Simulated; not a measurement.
# Se4Ag6K2, r2SCAN with spin-orbit coupling: a self-consistent calculation at fixed positions

Program: an electronic-structure code (development build), plane waves with its own PAW datasets. The cell is a crystal's, with a point defect. It was generated, and needn't be a real material.

## Input

Lengths are in Å, energies in eV and positions fractional. Keys for the starting density, mixing and convergence are left out.

```yaml
crystal:
  lattice:
    - [-0.051388, 4.405029, -0.010296]
    - [8.278666, -2.299862, 0.008687]
    - [3.750707, -0.025721, -8.031478]
  atoms:
    - { symbol: Se, position: [0.65256, 0.381139, 0.562176] }
    - { symbol: Ag, position: [0.351032, 0.640141, 0.466276] }
    - { symbol: K, position: [0.12918, 0.332087, 0.904738] }
    - { symbol: K, position: [0.866771, 0.707411, 0.055547] }
    - { symbol: Ag, position: [0.589279, 0.201756, 0.345796] }
    - { symbol: Ag, position: [0.390401, 0.803356, 0.672204] }
    - { symbol: Se, position: [0.53588, 0.090149, 0.754361] }
    - { symbol: Se, position: [0.467261, 0.947046, 0.217101] }
    - { symbol: Se, position: [0.198671, 0.422425, 0.32193] }
    - { symbol: Ag, position: [0.830879, 0.596201, 0.740608] }
    - { symbol: Ag, position: [0.092806, 0.101077, 0.573916] }
    - { symbol: Ag, position: [0.929871, 0.862958, 0.406534] }
kpoints:
  mp_grid: { grid: [4, 3, 3], shift: [0.0, 0.5, 0.0] }
magnetization:
  noncollinear: true
  spin_orbit: true
scf:
  occupations: { method: gaussian, width: 0.0579 }
hamiltonian:
  pseudopotentials: { kind: paw_fr }
  xc: r2scan
basis:
  ecutwfc: 500
```

## Result

- Free energy: -70561.9223 eV per cell, -5880.1602 eV per atom (its zero depends on the PAW datasets)
- Energy extrapolated to zero smearing: -70561.9212 eV per cell
- Valence electrons: 196
- k-points at the start of the run: 19
- Spin: spinor wavefunctions, with every site's spin moment under 0.01 μB

Electrons near each atom are the smooth valence density's integral over a sphere (radii in Å: Se 1.40, Ag 1.40, K 1.40). The spheres may overlap, only waves up to 11 Å⁻¹ are summed, and the values aren't ionic charges.

| Atom | Electrons |
|---|---|
| Se 1 | 15.13 |
| Ag 2 | 18.19 |
| K 3 | 7.86 |
| K 4 | 7.83 |
| Ag 5 | 17.99 |
| Ag 6 | 18.10 |
| Se 7 | 15.16 |
| Se 8 | 15.02 |
| Se 9 | 15.06 |
| Ag 10 | 18.12 |
| Ag 11 | 18.13 |
| Ag 12 | 18.09 |

Long-wave Fourier components of the smooth valence density, as its integral over the cell times exp(-iG·r), in electrons:

| h k l | d, Å | Re | Im |
|---|---|---|---|
| 0 0 1 | 8.033 | -70.5 | 7.39 |
| 0 1 0 | 7.478 | 7.57 | 6.95 |
| 0 1 1 | 7.197 | -9.05 | -5.65 |
| 0 1 -1 | 4.590 | 4.92 | 6.23 |
| 0 1 2 | 4.397 | 0.01 | -10.1 |
| 1 -1 0 | 4.252 | -17.2 | -9.74 |
| 1 0 0 | 4.198 | -19.7 | -3.88 |
| 0 2 1 | 4.121 | 33.8 | 0.81 |
| 0 0 2 | 4.016 | -16.8 | 6.09 |
| 1 -1 -1 | 3.951 | -22.4 | 2.04 |
| 1 0 1 | 3.924 | -1.63 | 10.7 |
| 0 2 0 | 3.739 | -3.98 | -5.49 |
| 0 2 2 | 3.599 | -24.6 | -5.50 |
| 1 -1 1 | 3.590 | 9.22 | -3.32 |

This state isn't known to be the ground state.
